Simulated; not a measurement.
# PbCsBr3, HSE06: a self-consistent calculation at fixed positions

Program: an electronic-structure code (development build), plane waves with its own PAW datasets. The cell is strained, with displaced atoms. It was generated, and needn't be a real material.

## Input

Lengths are in Å, energies in eV and positions fractional. Keys for the starting density, mixing and convergence are left out.

```yaml
crystal:
  lattice:
    - [5.529104, -0.084789, -0.118139]
    - [-0.084789, 5.407852, 0.014141]
    - [-0.118139, 0.014141, 5.694566]
  atoms:
    - { symbol: Pb, position: [0.479127, 0.517697, 0.474074] }
    - { symbol: Cs, position: [0.992742, 0.012352, 0.982777] }
    - { symbol: Br, position: [0.002704, 0.486394, 0.503111] }
    - { symbol: Br, position: [0.50983, 0.003067, 0.487346] }
    - { symbol: Br, position: [0.49067, 0.498941, 0.977682] }
kpoints:
  mp_grid: { grid: [2, 2, 2], shift: [0, 0, 0] }
magnetization:
  spin_polarized: false
scf:
  occupations: { method: fermi_dirac, width: 0.0144 }
hamiltonian:
  pseudopotentials: { kind: paw }
  xc: hse06
basis:
  ecutwfc: 420
```

## Result

The hybrid ran on the mesh above. Its free energy and density were then corrected to a 3×4×3 mesh, by adding the change that a PBE run showed between the two meshes.

- Free energy: -25946.8976 eV per cell, -5189.3795 eV per atom (its zero depends on the PAW datasets)
- Valence electrons: 44
- k-points at the start of the run: 8
- Spin: not polarised

Electrons near each atom are the smooth valence density's integral over a sphere (radii in Å: Pb 1.40, Cs 1.40, Br 1.40). The spheres may overlap, only waves up to 11 Å⁻¹ are summed, and the values aren't ionic charges.

| Atom | Electrons |
|---|---|
| Pb 1 | 12.05 |
| Cs 2 | 6.68 |
| Br 3 | 6.19 |
| Br 4 | 6.21 |
| Br 5 | 6.15 |

Long-wave Fourier components of the smooth valence density, as its integral over the cell times exp(-iG·r), in electrons:

| h k l | d, Å | Re | Im |
|---|---|---|---|
| 0 0 1 | 5.691 | -10.5 | -0.70 |
| 1 0 0 | 5.524 | -10.4 | -1.24 |
| 0 1 0 | 5.406 | -10.3 | 0.14 |
| 1 0 -1 | 4.049 | 9.77 | -0.88 |
| 0 1 1 | 3.927 | 9.64 | 0.03 |
| 1 -1 0 | 3.924 | 9.34 | 3.62 |
| 0 1 -1 | 3.911 | 9.21 | -1.93 |
| 1 0 1 | 3.883 | 9.19 | 2.77 |
| 1 1 0 | 3.805 | 9.39 | 0.35 |
| 1 -1 -1 | 3.281 | 5.49 | -1.56 |
| 1 1 -1 | 3.202 | 5.13 | 0.19 |
| 1 -1 1 | 3.182 | 5.48 | -2.00 |
| 1 1 1 | 3.126 | 4.81 | -0.38 |
| 0 0 2 | 2.845 | 17.0 | 3.89 |

This state isn't known to be the ground state.
